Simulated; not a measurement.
# H4O4Pb4Br4, r2SCAN: a self-consistent calculation at fixed positions

Program: an electronic-structure code (development build), plane waves with its own PAW datasets. The cell matches entry 1521754 of the Crystallography Open Database, at 0.978 times its volume per atom.

## Input

Lengths are in Å, energies in eV and positions fractional. Keys for the starting density, mixing and convergence are left out.

```yaml
crystal:
  lattice:
    - [7.33595017, 0.0, 0.0]
    - [0.0, 4.05782617, 0.0]
    - [0.0, 0.0, 9.94693499]
  atoms:
    - { symbol: H, position: [0.2985, 0.25, 0.3863] }
    - { symbol: H, position: [0.2015, 0.75, 0.8863] }
    - { symbol: H, position: [0.7985, 0.25, 0.1137] }
    - { symbol: H, position: [0.7015, 0.75, 0.6137] }
    - { symbol: O, position: [0.379, 0.25, 0.4617] }
    - { symbol: O, position: [0.121, 0.75, 0.9617] }
    - { symbol: O, position: [0.879, 0.25, 0.0383] }
    - { symbol: O, position: [0.621, 0.75, 0.5383] }
    - { symbol: Pb, position: [0.1941, 0.25, 0.0832] }
    - { symbol: Pb, position: [0.3059, 0.75, 0.5832] }
    - { symbol: Pb, position: [0.6941, 0.25, 0.4168] }
    - { symbol: Pb, position: [0.8059, 0.75, 0.9168] }
    - { symbol: Br, position: [0.0536, 0.75, 0.32] }
    - { symbol: Br, position: [0.4464, 0.25, 0.82] }
    - { symbol: Br, position: [0.5536, 0.75, 0.18] }
    - { symbol: Br, position: [0.9464, 0.25, 0.68] }
kpoints:
  mp_grid: { grid: [3, 5, 2], shift: [0.0, 0.5, 0.5] }
magnetization:
  spin_polarized: false
scf:
  occupations: { method: fermi_dirac }
  lower_state_search: "off"
hamiltonian:
  pseudopotentials: { kind: paw }
  xc: r2scan
basis:
  ecutwfc: 500
```

## Result

- Free energy: -61201.3300 eV per cell, -3825.0831 eV per atom (its zero depends on the PAW datasets)
- Energy extrapolated to zero smearing: -61201.3300 eV per cell
- Valence electrons: 112
- k-points at the start of the run: 6
- Spin: not polarised

Electrons near each atom are the smooth valence density's integral over a sphere (radii in Å: H 0.66, O 0.95, Pb 1.40, Br 1.40). The spheres may overlap, only waves up to 11 Å⁻¹ are summed, and the values aren't ionic charges.

| Atom | Electrons |
|---|---|
| H 1 | 1.09 |
| H 2 | 1.09 |
| H 3 | 1.09 |
| H 4 | 1.09 |
| O 5 | 5.87 |
| O 6 | 5.87 |
| O 7 | 5.87 |
| O 8 | 5.87 |
| Pb 9 | 11.82 |
| Pb 10 | 11.82 |
| Pb 11 | 11.82 |
| Pb 12 | 11.82 |
| Br 13 | 6.09 |
| Br 14 | 6.09 |
| Br 15 | 6.09 |
| Br 16 | 6.09 |

Long-wave Fourier components of the smooth valence density, as its integral over the cell times exp(-iG·r), in electrons:

| h k l | d, Å | Re | Im |
|---|---|---|---|
| 1 0 1 | 5.904 | 21.1 | 0.00 |
| 1 0 -1 | 5.904 | 21.1 | 0.00 |
| 0 0 2 | 4.973 | 28.0 | 0.00 |
| 1 0 2 | 4.117 | -17.6 | 0.00 |
| 1 0 -2 | 4.117 | 17.6 | 0.00 |
| 0 1 1 | 3.757 | -9.83 | 0.00 |
| 0 1 -1 | 3.757 | 9.83 | 0.00 |
| 2 0 0 | 3.668 | -15.8 | 0.00 |
| 2 0 1 | 3.441 | -13.5 | 0.00 |
| 2 0 -1 | 3.441 | 13.5 | 0.00 |
| 1 1 1 | 3.344 | -14.2 | 0.00 |
| 1 1 -1 | 3.344 | -14.2 | 0.00 |
| 1 -1 1 | 3.344 | 14.2 | 0.00 |
| 1 -1 -1 | 3.344 | 14.2 | 0.00 |

This state isn't known to be the ground state.
